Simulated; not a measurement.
# Se4Pr2Rb2, PBE: a self-consistent calculation at fixed positions

Program: an electronic-structure code (development build), plane waves with its own PAW datasets. The cell is a slab in vacuum. It was generated, and needn't be a real material.

## Input

Lengths are in Å, energies in eV and positions fractional. Keys for the starting density, mixing and convergence are left out.

```yaml
crystal:
  lattice:
    - [4.125254, 0.0, 0.0]
    - [-2.278071, 7.885503, 0.0]
    - [0.0, 0.0, 20.043279]
  atoms:
    - { symbol: Se, position: [0.287542, 0.693337, 0.015185] }
    - { symbol: Se, position: [0.756625, 0.624634, 0.189561] }
    - { symbol: Se, position: [0.094881, 0.278142, 0.11592] }
    - { symbol: Se, position: [0.519076, 0.22553, 0.291572] }
    - { symbol: Pr, position: [0.644247, 0.488543, 0.070073] }
    - { symbol: Pr, position: [0.157744, 0.416083, 0.249075] }
    - { symbol: Rb, position: [0.401844, 0.951929, 0.159259] }
    - { symbol: Rb, position: [0.92711, 0.919492, 0.337256] }
kpoints:
  mp_grid: { grid: [5, 3, 1], shift: [0.5, 0.5, 0.0] }
magnetization:
  spin_polarized: false
scf:
  occupations: { method: fermi_dirac }
  lower_state_search: "off"
hamiltonian:
  pseudopotentials: { kind: paw }
  xc: pbe
basis:
  ecutwfc: 420
```

## Result

- Free energy: -42289.1585 eV per cell, -5286.1448 eV per atom (its zero depends on the PAW datasets)
- Energy extrapolated to zero smearing: -42288.6688 eV per cell
- Valence electrons: 108
- k-points at the start of the run: 8
- Spin: not polarised

Electrons near each atom are the smooth valence density's integral over a sphere (radii in Å: Se 1.40, Pr 1.40, Rb 1.40). The spheres may overlap, only waves up to 11 Å⁻¹ are summed, and the values aren't ionic charges.

| Atom | Electrons |
|---|---|
| Se 1 | 14.99 |
| Se 2 | 15.21 |
| Se 3 | 15.18 |
| Se 4 | 15.21 |
| Pr 5 | 10.55 |
| Pr 6 | 10.53 |
| Rb 7 | 7.48 |
| Rb 8 | 7.46 |

Long-wave Fourier components of the smooth valence density, as the integral over the cell of the density times exp(-iG·r), in electrons:

| h k l | d, Å | Re | Im |
|---|---|---|---|
| 0 0 1 | 20.043 | 41.3 | -75.0 |
| 0 0 2 | 10.022 | -19.2 | -30.6 |
| 0 1 0 | 7.886 | -23.0 | -5.32 |
| 0 1 1 | 7.338 | -34.9 | 21.8 |
| 0 1 -1 | 7.338 | -7.17 | -2.74 |
| 0 0 3 | 6.681 | 5.09 | -0.74 |
| 0 1 2 | 6.197 | -2.18 | 38.3 |
| 0 1 -2 | 6.197 | -3.98 | 0.11 |
| 0 1 3 | 5.098 | 7.39 | 3.49 |
| 0 1 -3 | 5.098 | 2.12 | 2.47 |
| 0 0 4 | 5.011 | 6.38 | -15.6 |
| 0 1 4 | 4.229 | -31.7 | 10.3 |
| 0 1 -4 | 4.229 | 4.77 | 12.2 |
| 1 -1 0 | 4.016 | 3.99 | -3.60 |

This state isn't known to be the ground state. Spin polarisation was switched off, and a magnetic state may lie much lower.
